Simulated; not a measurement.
# Hg4Br3S4Cu4, r2SCAN: a self-consistent calculation at fixed positions

Program: an electronic-structure code (development build), plane waves with its own PAW datasets. The cell is a crystal's, with a point defect. It was generated, and needn't be a real material.

## Input

Lengths are in Å, energies in eV and positions fractional. Keys for the starting density, mixing and convergence are left out.

```yaml
crystal:
  lattice:
    - [9.869676, 0.37659, -0.059961]
    - [0.345542, 8.955416, 0.22805]
    - [-0.02479, 0.102754, 4.129661]
  atoms:
    - { symbol: Hg, position: [0.236905, 0.224151, 0.477466] }
    - { symbol: Hg, position: [0.74713, 0.752369, 0.552488] }
    - { symbol: Br, position: [0.25216, 0.959887, 0.01027] }
    - { symbol: Br, position: [0.725846, 0.003504, 0.996432] }
    - { symbol: Hg, position: [0.514171, 0.492718, 0.480319] }
    - { symbol: Hg, position: [0.009347, 0.487848, 0.467509] }
    - { symbol: S, position: [0.502429, 0.238052, 0.437836] }
    - { symbol: S, position: [0.509499, 0.757219, 0.413493] }
    - { symbol: S, position: [0.951828, 0.764702, 0.500449] }
    - { symbol: S, position: [0.005743, 0.258686, 0.53194] }
    - { symbol: Br, position: [0.752706, 0.453727, 0.977551] }
    - { symbol: Cu, position: [0.571401, 0.196034, 0.98892] }
    - { symbol: Cu, position: [0.429366, 0.817469, 0.971567] }
    - { symbol: Cu, position: [0.075089, 0.799919, 0.011244] }
    - { symbol: Cu, position: [0.936767, 0.221309, 0.945061] }
kpoints:
  mp_grid: { grid: [2, 2, 4], shift: [0.5, 0.5, 0.5] }
magnetization:
  spin_polarized: false
scf:
  occupations: { method: fermi_dirac, width: 0.0115 }
  lower_state_search: "off"
hamiltonian:
  pseudopotentials: { kind: paw }
  xc: r2scan
basis:
  ecutwfc: 500
```

## Result

- Free energy: -93836.2348 eV per cell, -6255.7490 eV per atom (its zero depends on the PAW datasets)
- Energy extrapolated to zero smearing: -93836.2348 eV per cell
- Valence electrons: 201
- k-points at the start of the run: 8
- Spin: not polarised

Electrons near each atom are the smooth valence density's integral over a sphere (radii in Å: Hg 1.40, Br 1.40, S 1.32, Cu 1.40). The spheres may overlap, only waves up to 11 Å⁻¹ are summed, and the values aren't ionic charges.

| Atom | Electrons |
|---|---|
| Hg 1 | 18.64 |
| Hg 2 | 18.95 |
| Br 3 | 6.37 |
| Br 4 | 6.22 |
| Hg 5 | 18.69 |
| Hg 6 | 18.88 |
| S 7 | 5.64 |
| S 8 | 5.69 |
| S 9 | 5.79 |
| S 10 | 6.37 |
| Br 11 | 6.13 |
| Cu 12 | 18.96 |
| Cu 13 | 19.04 |
| Cu 14 | 18.36 |
| Cu 15 | 18.84 |

Long-wave Fourier components of the smooth valence density, as its integral over the cell times exp(-iG·r), in electrons:

| h k l | d, Å | Re | Im |
|---|---|---|---|
| 1 0 0 | 9.847 | 0.18 | 7.78 |
| 0 1 0 | 8.927 | -4.26 | -3.62 |
| 1 1 0 | 6.883 | -10.9 | -13.5 |
| 1 -1 0 | 6.374 | -0.11 | -7.11 |
| 2 0 0 | 4.923 | 44.8 | -9.56 |
| 0 2 0 | 4.463 | -56.0 | 10.9 |
| 2 1 0 | 4.459 | -29.2 | -3.21 |
| 1 2 0 | 4.189 | 4.60 | 5.30 |
| 2 -1 0 | 4.177 | -20.2 | 6.84 |
| 0 0 1 | 4.125 | 2.59 | 3.91 |
| 1 -2 0 | 3.952 | -16.6 | -1.43 |
| 1 0 -1 | 3.825 | 7.01 | -1.29 |
| 0 1 1 | 3.820 | 48.5 | 7.68 |
| 1 0 1 | 3.785 | -11.9 | 4.82 |

This state isn't known to be the ground state.
